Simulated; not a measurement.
# InNSc3, r2SCAN: a self-consistent calculation at fixed positions

Program: an electronic-structure code (development build), plane waves with its own PAW datasets. The cell matches entry 1533894 of the Crystallography Open Database, at 1.003 times its volume per atom.

## Input

Lengths are in Å, energies in eV and positions fractional. Keys for the starting density, mixing and convergence are left out.

```yaml
crystal:
  lattice:
    - [4.452029, 0.0, 0.0]
    - [0.0, 4.452029, 0.0]
    - [0.0, 0.0, 4.452029]
  atoms:
    - { symbol: In, position: [0.0, 0.0, 0.0] }
    - { symbol: "N", position: [0.5, 0.5, 0.5] }
    - { symbol: Sc, position: [0.5, 0.5, 0.0] }
    - { symbol: Sc, position: [0.0, 0.5, 0.5] }
    - { symbol: Sc, position: [0.5, 0.0, 0.5] }
kpoints:
  mp_grid: { grid: [4, 4, 4], shift: [0.0, 0.0, 0.0] }
magnetization:
  spin_polarized: false
scf:
  occupations: { method: cold, width: 0.024 }
  lower_state_search: "off"
hamiltonian:
  pseudopotentials: { kind: paw }
  xc: r2scan
basis:
  ecutwfc: 500
```

## Result

- Free energy: -12424.8088 eV per cell, -2484.9618 eV per atom (its zero depends on the PAW datasets)
- Energy extrapolated to zero smearing: -12424.8083 eV per cell
- Valence electrons: 51
- k-points at the start of the run: 10
- Spin: not polarised

Electrons near each atom are the smooth valence density's integral over a sphere (radii in Å: In 1.40, N 1.02, Sc 1.40). The spheres may overlap, only waves up to 11 Å⁻¹ are summed, and the values aren't ionic charges.

| Atom | Electrons |
|---|---|
| In 1 | 11.67 |
| N 2 | 4.96 |
| Sc 3 | 9.67 |
| Sc 4 | 9.67 |
| Sc 5 | 9.67 |

Long-wave Fourier components of the smooth valence density, as its integral over the cell times exp(-iG·r), in electrons:

| h k l | d, Å | Re | Im |
|---|---|---|---|
| 0 0 1 | 4.452 | -2.50 | 0.00 |
| 0 1 0 | 4.452 | -2.50 | 0.00 |
| 1 0 0 | 4.452 | -2.50 | 0.00 |
| 0 1 1 | 3.148 | 4.98 | 0.00 |
| 0 1 -1 | 3.148 | 4.98 | 0.00 |
| 1 0 1 | 3.148 | 4.98 | 0.00 |
| 1 0 -1 | 3.148 | 4.98 | 0.00 |
| 1 1 0 | 3.148 | 4.98 | 0.00 |
| 1 -1 0 | 3.148 | 4.98 | 0.00 |
| 1 1 1 | 2.570 | 19.8 | 0.00 |
| 1 1 -1 | 2.570 | 19.8 | 0.00 |
| 1 -1 1 | 2.570 | 19.8 | 0.00 |
| 1 -1 -1 | 2.570 | 19.8 | 0.00 |
| 0 0 2 | 2.226 | 22.0 | 0.00 |

This state isn't known to be the ground state.
